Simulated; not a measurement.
# Mn8Pu4, PBE +U: a self-consistent calculation at fixed positions

Program: an electronic-structure code (development build), plane waves with its own PAW datasets. The cell matches entry 1522811 of the Crystallography Open Database, at 1.003 times its volume per atom.

## Input

Lengths are in Å, energies in eV and positions fractional. Keys for the starting density, mixing and convergence are left out.

```yaml
crystal:
  lattice:
    - [3.64824071, 3.64824071, 7.29648142]
    - [7.29648142, 3.64824071, 3.64824071]
    - [3.64824071, 7.29648142, 3.64824071]
  atoms:
    - { symbol: Mn, position: [0.3125, 0.3125, 0.3125], spin: 4.5 }
    - { symbol: Mn, position: [0.8125, 0.8125, 0.8125], spin: 4.5 }
    - { symbol: Mn, position: [0.0625, 0.5625, 0.0625], spin: 4.5 }
    - { symbol: Mn, position: [0.5625, 0.0625, 0.5625], spin: 4.5 }
    - { symbol: Mn, position: [0.0625, 0.5625, 0.5625], spin: 4.5 }
    - { symbol: Mn, position: [0.5625, 0.0625, 0.0625], spin: 4.5 }
    - { symbol: Mn, position: [0.0625, 0.0625, 0.5625], spin: 4.5 }
    - { symbol: Mn, position: [0.5625, 0.5625, 0.0625], spin: 4.5 }
    - { symbol: Pu, position: [0.0, 0.0, 0.0], spin: 5.0 }
    - { symbol: Pu, position: [0.5, 0.5, 0.5], spin: 5.0 }
    - { symbol: Pu, position: [0.125, 0.125, 0.125], spin: 5.0 }
    - { symbol: Pu, position: [0.625, 0.625, 0.625], spin: 5.0 }
kpoints:
  mp_grid: { grid: [4, 4, 4], shift: [0.5, 0.5, 0.5] }
magnetization:
  spin_polarized: true
scf:
  occupations: { method: cold, width: 0.2538 }
hamiltonian:
  pseudopotentials: { kind: paw }
  xc: pbe
  hubbard:
    projectors: all-electron-ortho-atomic
    sites:
      - { species: Mn, l: d, u_eff: 5.74 }
      - { species: Pu, l: f, u_eff: 6.35 }
basis:
  ecutwfc: 420
```

## Result

- Free energy: -91443.2591 eV per cell, -7620.2716 eV per atom (its zero depends on the PAW datasets)
- Energy extrapolated to zero smearing: -91443.2555 eV per cell
- Valence electrons: 184
- k-points at the start of the run: 32 (the crystal's symmetry wasn't imposed)
- Spin: collinear
- Total spin moment of the cell: about 6.3 μB

Electrons near each atom are the smooth valence density's integral over a sphere (radii in Å: Mn 1.40, Pu 1.40). The spheres may overlap, only waves up to 11 Å⁻¹ are summed, and the values aren't ionic charges. The spin moments are the program's own, from other spheres that don't overlap.

| Atom | Electrons | Spin moment, μB |
|---|---|---|
| Mn 1 | 14.63 | 4.10 |
| Mn 2 | 14.63 | 4.10 |
| Mn 3 | 14.64 | -3.99 |
| Mn 4 | 14.64 | -3.99 |
| Mn 5 | 14.64 | -3.99 |
| Mn 6 | 14.64 | -3.99 |
| Mn 7 | 14.64 | -3.99 |
| Mn 8 | 14.64 | -3.99 |
| Pu 9 | 13.59 | 5.08 |
| Pu 10 | 13.59 | 5.08 |
| Pu 11 | 13.59 | 5.08 |
| Pu 12 | 13.59 | 5.08 |

Long-wave Fourier components of the smooth valence density, as the integral over the cell of the density times exp(-iG·r), in electrons:

| h k l | d, Å | Re | Im |
|---|---|---|---|
| 2 2 2 | 4.213 | -13.5 | -13.5 |
| 0 1 1 | 4.213 | -13.4 | 13.4 |
| 1 0 1 | 4.213 | -13.4 | 13.4 |
| 1 1 0 | 4.213 | -13.4 | 13.4 |
| 1 2 1 | 3.648 | -0.01 | 0.06 |
| 1 1 2 | 3.648 | 0.01 | 0.05 |
| 2 1 1 | 3.648 | 0.00 | 0.05 |
| 2 3 3 | 2.580 | 23.7 | 0.01 |
| 3 2 3 | 2.580 | 23.7 | -0.01 |
| 0 1 -1 | 2.580 | 23.7 | -0.04 |
| 1 0 -1 | 2.580 | 23.7 | 0.00 |
| 1 -1 0 | 2.580 | 23.7 | 0.03 |
| 3 3 2 | 2.580 | 23.7 | 0.01 |
| 0 0 2 | 2.200 | 31.8 | -31.8 |

This state isn't known to be the ground state. An open f shell has many self-consistent states, and a run often ends in a higher one.
